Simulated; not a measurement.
# Ta2S4Sn2, PBE0: a self-consistent calculation at fixed positions

Program: an electronic-structure code (development build), plane waves with its own PAW datasets. The cell matches entry 1524322 of the Crystallography Open Database, at 0.997 times its volume per atom.

## Input

Lengths are in Å, energies in eV and positions fractional. Keys for the starting density, mixing and convergence are left out.

```yaml
crystal:
  lattice:
    - [1.6473, 2.853206, 0.0]
    - [-1.6473, 2.853206, 0.0]
    - [0.0, 0.0, 17.382063]
  atoms:
    - { symbol: Ta, position: [0.3333, 0.3334, 0.25] }
    - { symbol: Ta, position: [0.6666, 0.6667, 0.75] }
    - { symbol: S, position: [0.0, 0.0, 0.16] }
    - { symbol: S, position: [0.0, 0.0, 0.66] }
    - { symbol: S, position: [0.0, 0.0, 0.34] }
    - { symbol: S, position: [0.0, 0.0, 0.84] }
    - { symbol: Sn, position: [0.0, 0.0, 0.0] }
    - { symbol: Sn, position: [0.0, 0.0, 0.5] }
kpoints:
  mp_grid: { grid: [4, 4, 1], shift: [0, 0, 0] }
magnetization:
  spin_polarized: false
scf:
  occupations: { method: fermi_dirac, width: 0.0105 }
hamiltonian:
  pseudopotentials: { kind: paw }
  xc: pbe0
basis:
  ecutwfc: 420
```

## Result

The hybrid ran on the mesh above. Its free energy and density were then corrected to a 6×6×1 mesh, by adding the change that a PBE run showed between the two meshes.

- Free energy: -35534.1598 eV per cell, -4441.7700 eV per atom (its zero depends on the PAW datasets)
- Valence electrons: 78
- k-points at the start of the run: 7
- Spin: not polarised

Electrons near each atom are the smooth valence density's integral over a sphere (radii in Å: Ta 1.40, S 1.32, Sn 1.40). The spheres may overlap, only waves up to 11 Å⁻¹ are summed, and the values aren't ionic charges.

| Atom | Electrons |
|---|---|
| Ta 1 | 11.36 |
| Ta 2 | 11.36 |
| S 3 | 5.59 |
| S 4 | 5.59 |
| S 5 | 5.59 |
| S 6 | 5.59 |
| Sn 7 | 12.08 |
| Sn 8 | 12.08 |

Long-wave Fourier components of the smooth valence density, as its integral over the cell times exp(-iG·r), in electrons:

| h k l | d, Å | Re | Im |
|---|---|---|---|
| 0 0 2 | 8.691 | -7.17 | 0.00 |
| 0 0 4 | 4.346 | 28.6 | 0.00 |
| 0 0 6 | 2.897 | 13.1 | 0.00 |
| 0 1 0 | 2.853 | 18.9 | 0.00 |
| 1 0 0 | 2.853 | 18.9 | 0.00 |
| 1 1 0 | 2.853 | 18.9 | 0.00 |
| 0 1 1 | 2.816 | -10.4 | 0.00 |
| 0 1 -1 | 2.816 | 10.4 | 0.00 |
| 1 0 1 | 2.816 | -10.4 | 0.00 |
| 1 0 -1 | 2.816 | 10.4 | 0.00 |
| 1 1 1 | 2.816 | 10.4 | 0.00 |
| 1 1 -1 | 2.816 | -10.4 | 0.00 |
| 0 1 2 | 2.711 | 16.8 | 0.00 |
| 0 1 -2 | 2.711 | 16.8 | 0.00 |

This state isn't known to be the ground state.
